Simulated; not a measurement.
# Ni3B6F2, r2SCAN: a self-consistent calculation at fixed positions

Program: an electronic-structure code (development build), plane waves with its own PAW datasets. The cell is a known structure type with other elements put in, at an estimated volume. It was generated, and needn't be a real material.

## Input

Lengths are in Å, energies in eV and positions fractional. Keys for the starting density, mixing and convergence are left out.

```yaml
crystal:
  lattice:
    - [3.524216, 3.97566, 0.0]
    - [3.524216, -3.97566, 0.0]
    - [0.0, 0.0, -3.181821]
  atoms:
    - { symbol: Ni, position: [0.236, 0.236, 0.0] }
    - { symbol: Ni, position: [0.764, 0.764, 0.0] }
    - { symbol: B, position: [0.391, 0.077, 0.5] }
    - { symbol: B, position: [0.609, 0.923, 0.5] }
    - { symbol: B, position: [0.077, 0.391, 0.5] }
    - { symbol: B, position: [0.923, 0.609, 0.5] }
    - { symbol: B, position: [0.376, 0.376, 0.5] }
    - { symbol: B, position: [0.624, 0.624, 0.5] }
    - { symbol: F, position: [0.274, 0.726, 0.0] }
    - { symbol: F, position: [0.726, 0.274, 0.0] }
    - { symbol: Ni, position: [0.0, 0.0, 0.5] }
kpoints:
  mp_grid: { grid: [4, 4, 6], shift: [0.5, 0.5, 0.0] }
magnetization:
  spin_polarized: false
scf:
  occupations: { method: fermi_dirac }
  lower_state_search: "off"
hamiltonian:
  pseudopotentials: { kind: paw }
  xc: r2scan
basis:
  ecutwfc: 500
```

## Result

- Free energy: -20082.6674 eV per cell, -1825.6970 eV per atom (its zero depends on the PAW datasets)
- Energy extrapolated to zero smearing: -20082.5943 eV per cell
- Valence electrons: 86
- k-points at the start of the run: 24
- Spin: not polarised

Electrons near each atom are the smooth valence density's integral over a sphere (radii in Å: Ni 1.38, B 1.15, F 0.96). The spheres may overlap, only waves up to 11 Å⁻¹ are summed, and the values aren't ionic charges.

| Atom | Electrons |
|---|---|
| Ni 1 | 18.83 |
| Ni 2 | 18.83 |
| B 3 | 3.48 |
| B 4 | 3.48 |
| B 5 | 3.48 |
| B 6 | 3.48 |
| B 7 | 3.78 |
| B 8 | 3.78 |
| F 9 | 6.64 |
| F 10 | 6.64 |
| Ni 11 | 18.31 |

Long-wave Fourier components of the smooth valence density, as its integral over the cell times exp(-iG·r), in electrons:

| h k l | d, Å | Re | Im |
|---|---|---|---|
| 0 1 0 | 5.274 | 14.3 | 0.00 |
| 1 0 0 | 5.274 | 14.3 | 0.00 |
| 1 -1 0 | 3.976 | 34.6 | 0.00 |
| 1 1 0 | 3.524 | -9.03 | 0.00 |
| 0 0 1 | 3.182 | 16.0 | 0.00 |
| 0 1 1 | 2.724 | -10.7 | 0.00 |
| 0 1 -1 | 2.724 | -10.7 | 0.00 |
| 1 0 1 | 2.724 | -10.7 | 0.00 |
| 1 0 -1 | 2.724 | -10.7 | 0.00 |
| 0 2 0 | 2.637 | -20.3 | 0.00 |
| 2 0 0 | 2.637 | -20.3 | 0.00 |
| 1 -1 1 | 2.484 | 2.47 | 0.00 |
| 1 -1 -1 | 2.484 | 2.47 | 0.00 |
| 1 -2 0 | 2.481 | 17.0 | 0.00 |

This state isn't known to be the ground state.
